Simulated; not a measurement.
# C2P2S2, PBE: a self-consistent calculation at fixed positions

Program: an electronic-structure code (development build), plane waves with its own PAW datasets. The cell is a known structure type with other elements put in, at an estimated volume. It was generated, and needn't be a real material.

## Input

Lengths are in Å, energies in eV and positions fractional. Keys for the starting density, mixing and convergence are left out.

```yaml
crystal:
  lattice:
    - [0.0, 0.0, 4.386587]
    - [3.191764, 0.0, 0.0]
    - [1.595882, 5.514566, -2.193293]
  atoms:
    - { symbol: C, position: [0.6232, 0.8768, 0.2464] }
    - { symbol: C, position: [0.3768, 0.1232, 0.7536] }
    - { symbol: P, position: [0.235, 0.5, 0.0] }
    - { symbol: P, position: [0.765, 0.5, 0.0] }
    - { symbol: S, position: [0.212, 0.788, 0.424] }
    - { symbol: S, position: [0.788, 0.212, 0.576] }
kpoints:
  mp_grid: { grid: [5, 6, 3], shift: [0.5, 0.5, 0.5] }
magnetization:
  spin_polarized: false
scf:
  occupations: { method: gaussian, width: 0.0368 }
  lower_state_search: "off"
hamiltonian:
  pseudopotentials: { kind: paw }
  xc: pbe
basis:
  ecutwfc: 420
```

## Result

- Free energy: -3804.8823 eV per cell, -634.1471 eV per atom (its zero depends on the PAW datasets)
- Energy extrapolated to zero smearing: -3804.8811 eV per cell
- Valence electrons: 30
- k-points at the start of the run: 45
- Spin: not polarised

Electrons near each atom are the smooth valence density's integral over a sphere (radii in Å: C 1.06, P 1.39, S 1.32). The spheres may overlap, only waves up to 11 Å⁻¹ are summed, and the values aren't ionic charges.

| Atom | Electrons |
|---|---|
| C 1 | 3.28 |
| C 2 | 3.28 |
| P 3 | 4.73 |
| P 4 | 4.73 |
| S 5 | 5.07 |
| S 6 | 5.07 |

Long-wave Fourier components of the smooth valence density, as its integral over the cell times exp(-iG·r), in electrons:

| h k l | d, Å | Re | Im |
|---|---|---|---|
| 0 0 1 | 5.515 | -0.83 | 0.00 |
| 1 0 -1 | 4.076 | -1.80 | 0.00 |
| 1 0 0 | 4.076 | -1.80 | 0.00 |
| 0 1 0 | 3.066 | 0.90 | 0.00 |
| 0 1 1 | 3.066 | 0.91 | 0.00 |
| 1 0 1 | 2.818 | 0.09 | 0.00 |
| 1 0 -2 | 2.818 | 0.09 | 0.00 |
| 0 0 2 | 2.757 | 1.27 | 0.00 |
| 1 1 0 | 2.581 | -0.13 | 0.00 |
| 1 -1 -1 | 2.581 | -0.12 | 0.00 |
| 0 1 2 | 2.410 | -6.02 | 0.00 |
| 0 1 -1 | 2.410 | -6.04 | 0.00 |
| 1 1 1 | 2.337 | -2.74 | 0.00 |
| 1 1 -1 | 2.337 | -2.75 | 0.00 |

This state isn't known to be the ground state.
